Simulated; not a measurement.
# NbTe6Li2, HSE06: a self-consistent calculation at fixed positions

Program: an electronic-structure code (development build), plane waves with its own PAW datasets. The cell is a known structure type with other elements put in, at an estimated volume. It was generated, and needn't be a real material.

## Input

Lengths are in Å, energies in eV and positions fractional. Keys for the starting density, mixing and convergence are left out.

```yaml
crystal:
  lattice:
    - [3.275171, 5.672763, 0.0]
    - [-3.275171, 5.672763, 0.0]
    - [0.0, 0.0, 6.093453]
  atoms:
    - { symbol: Nb, position: [0.0, 0.0, 0.0] }
    - { symbol: Te, position: [0.329, 0.671, 0.259] }
    - { symbol: Te, position: [0.0, 0.329, 0.259] }
    - { symbol: Te, position: [0.671, 0.0, 0.259] }
    - { symbol: Te, position: [0.0, 0.671, 0.741] }
    - { symbol: Te, position: [0.671, 0.329, 0.741] }
    - { symbol: Te, position: [0.329, 0.0, 0.741] }
    - { symbol: Li, position: [0.3333, 0.3334, 0.5] }
    - { symbol: Li, position: [0.6667, 0.6666, 0.5] }
kpoints:
  mp_grid: { grid: [2, 2, 2], shift: [0, 0, 0] }
magnetization:
  spin_polarized: false
scf:
  occupations: { method: fermi_dirac }
hamiltonian:
  pseudopotentials: { kind: paw }
  xc: hse06
basis:
  ecutwfc: 420
```

## Result

The hybrid ran on the mesh above. Its free energy and density were then corrected to a 3×3×3 mesh, by adding the change that a PBE run showed between the two meshes.

- Free energy: -46871.0132 eV per cell, -5207.8904 eV per atom (its zero depends on the PAW datasets)
- Valence electrons: 115
- k-points at the start of the run: 6
- Spin: not polarised

Electrons near each atom are the smooth valence density's integral over a sphere (radii in Å: Nb 1.40, Te 1.40, Li 1.40). The spheres may overlap, only waves up to 11 Å⁻¹ are summed, and the values aren't ionic charges.

| Atom | Electrons |
|---|---|
| Nb 1 | 11.45 |
| Te 2 | 14.08 |
| Te 3 | 14.08 |
| Te 4 | 14.08 |
| Te 5 | 14.08 |
| Te 6 | 14.08 |
| Te 7 | 14.08 |
| Li 8 | 3.17 |
| Li 9 | 3.17 |

Long-wave Fourier components of the smooth valence density, as its integral over the cell times exp(-iG·r), in electrons:

| h k l | d, Å | Re | Im |
|---|---|---|---|
| 0 0 1 | 6.093 | 1.05 | 0.00 |
| 1 1 0 | 5.673 | 9.30 | 0.00 |
| 1 0 0 | 5.673 | 9.30 | 0.00 |
| 0 1 0 | 5.673 | 9.30 | 0.00 |
| 1 1 1 | 4.152 | 11.1 | 0.00 |
| 1 1 -1 | 4.152 | 11.1 | 0.00 |
| 1 0 1 | 4.152 | 11.1 | 0.00 |
| 1 0 -1 | 4.152 | 11.1 | 0.00 |
| 0 1 1 | 4.152 | 11.1 | 0.00 |
| 0 1 -1 | 4.152 | 11.1 | 0.00 |
| 2 1 0 | 3.275 | -18.8 | 0.00 |
| 1 2 0 | 3.275 | -18.8 | 0.00 |
| 1 -1 0 | 3.275 | -18.8 | 0.00 |
| 0 0 2 | 3.047 | -46.0 | 0.00 |

This state isn't known to be the ground state.
